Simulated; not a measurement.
# ZnIr2Se4, a composed functional: a self-consistent calculation at fixed positions

Program: an electronic-structure code (development build), plane waves with its own PAW datasets. The cell is a known structure type with other elements put in, at an estimated volume. It was generated, and needn't be a real material.

## Input

Lengths are in Å, energies in eV and positions fractional. Keys for the starting density, mixing and convergence are left out.

```yaml
crystal:
  lattice:
    - [0.0, 5.498873, 0.0]
    - [5.498873, 0.0, 0.0]
    - [2.749436, 2.749436, -5.445913]
  atoms:
    - { symbol: Zn, position: [0.0, 0.0, 0.0] }
    - { symbol: Ir, position: [0.75, 0.25, 0.5] }
    - { symbol: Se, position: [0.38, 0.39, 0.74] }
    - { symbol: Se, position: [0.61, 0.12, 0.26] }
    - { symbol: Se, position: [0.88, 0.87, 0.74] }
    - { symbol: Se, position: [0.13, 0.62, 0.26] }
    - { symbol: Ir, position: [0.5, 0.5, 0.0] }
kpoints:
  mp_grid: { grid: [2, 2, 2], shift: [0, 0, 0] }
magnetization:
  spin_polarized: false
scf:
  occupations: { method: fermi_dirac }
hamiltonian:
  pseudopotentials: { kind: paw }
  xc: { preset: r2scan0, exx: 0.256 }
basis:
  ecutwfc: 500
```

## Result

The hybrid ran on the mesh above. Its free energy and density were then corrected to a 4×4×4 mesh, by adding the change that an r2SCAN run showed between the two meshes.

- Free energy: -49123.1741 eV per cell, -7017.5963 eV per atom (its zero depends on the PAW datasets)
- Valence electrons: 110
- k-points at the start of the run: 4
- Spin: not polarised

Electrons near each atom are the smooth valence density's integral over a sphere (radii in Å: Zn 1.40, Ir 1.40, Se 1.40). The spheres may overlap, only waves up to 11 Å⁻¹ are summed, and the values aren't ionic charges.

| Atom | Electrons |
|---|---|
| Zn 1 | 11.39 |
| Ir 2 | 16.10 |
| Se 3 | 15.26 |
| Se 4 | 15.26 |
| Se 5 | 15.26 |
| Se 6 | 15.26 |
| Ir 7 | 16.12 |

Long-wave Fourier components of the smooth valence density, as its integral over the cell times exp(-iG·r), in electrons:

| h k l | d, Å | Re | Im |
|---|---|---|---|
| 0 0 1 | 5.446 | 6.98 | 0.00 |
| 0 1 0 | 4.909 | -4.63 | -12.4 |
| 0 1 1 | 4.909 | -4.63 | 12.4 |
| 1 0 0 | 4.909 | -4.63 | 12.4 |
| 1 0 1 | 4.909 | -4.63 | -12.4 |
| 1 -1 0 | 3.888 | 9.42 | 0.00 |
| 1 1 1 | 3.888 | 9.42 | 0.00 |
| 1 1 2 | 3.164 | 29.5 | -44.6 |
| 1 1 0 | 3.164 | 29.5 | 44.6 |
| 1 -1 1 | 3.164 | 29.5 | 44.6 |
| 1 -1 -1 | 3.164 | 29.5 | -44.6 |
| 0 1 2 | 3.030 | -0.43 | -10.8 |
| 0 1 -1 | 3.030 | -0.43 | 10.8 |
| 1 0 2 | 3.030 | -0.43 | 10.8 |

This state isn't known to be the ground state.
